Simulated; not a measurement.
# Fe2YbS2, a composed functional: a self-consistent calculation at fixed positions

Program: an electronic-structure code (development build), plane waves with its own PAW datasets. The cell is a known structure type with other elements put in, at an estimated volume. It was generated, and needn't be a real material.

## Input

Lengths are in Å, energies in eV and positions fractional. Keys for the starting density, mixing and convergence are left out.

```yaml
crystal:
  lattice:
    - [0.0, 4.21114469, 0.0]
    - [4.21114469, 0.0, 0.0]
    - [2.10557185, 2.10557185, -4.82065594]
  atoms:
    - { symbol: Fe, position: [0.75, 0.25, 0.5] }
    - { symbol: Fe, position: [0.25, 0.75, 0.5] }
    - { symbol: Yb, position: [0.0, 0.0, 0.0] }
    - { symbol: S, position: [0.375, 0.375, 0.25] }
    - { symbol: S, position: [0.625, 0.625, 0.75] }
kpoints:
  mp_grid: { grid: [5, 5, 4], shift: [0.0, 0.0, 0.5] }
magnetization:
  spin_polarized: false
scf:
  occupations: { method: fermi_dirac, width: 0.0131 }
  lower_state_search: "off"
hamiltonian:
  pseudopotentials: { kind: paw }
  xc: { exchange: { pbe: 0.59, slater: 0.41 }, correlation: lyp }
basis:
  ecutwfc: 420
```

## Result

- Free energy: -24311.4983 eV per cell, -4862.2997 eV per atom (its zero depends on the PAW datasets)
- Energy extrapolated to zero smearing: -24311.4957 eV per cell
- Valence electrons: 68
- k-points at the start of the run: 30
- Spin: not polarised

Electrons near each atom are the smooth valence density's integral over a sphere (radii in Å: Fe 1.40, Yb 1.40, S 1.32). The spheres may overlap, only waves up to 11 Å⁻¹ are summed, and the values aren't ionic charges.

| Atom | Electrons |
|---|---|
| Fe 1 | 15.67 |
| Fe 2 | 15.67 |
| Yb 3 | 22.01 |
| S 4 | 5.44 |
| S 5 | 5.44 |

Long-wave Fourier components of the smooth valence density, as its integral over the cell times exp(-iG·r), in electrons:

| h k l | d, Å | Re | Im |
|---|---|---|---|
| 0 0 1 | 4.821 | -7.62 | 0.00 |
| 0 1 0 | 3.859 | 13.6 | 0.00 |
| 1 0 0 | 3.859 | 13.6 | 0.00 |
| 0 1 1 | 3.859 | 13.6 | 0.00 |
| 1 0 1 | 3.859 | 13.6 | 0.00 |
| 1 1 1 | 2.978 | -1.41 | 0.00 |
| 1 -1 0 | 2.978 | -1.40 | 0.00 |
| 0 1 -1 | 2.555 | 17.4 | 0.00 |
| 1 0 -1 | 2.555 | 17.4 | 0.00 |
| 0 1 2 | 2.555 | 17.4 | 0.00 |
| 1 0 2 | 2.555 | 17.4 | 0.00 |
| 1 1 0 | 2.533 | 35.3 | 0.00 |
| 1 -1 1 | 2.533 | 35.3 | 0.00 |
| 1 -1 -1 | 2.533 | 35.3 | 0.00 |

This state isn't known to be the ground state.
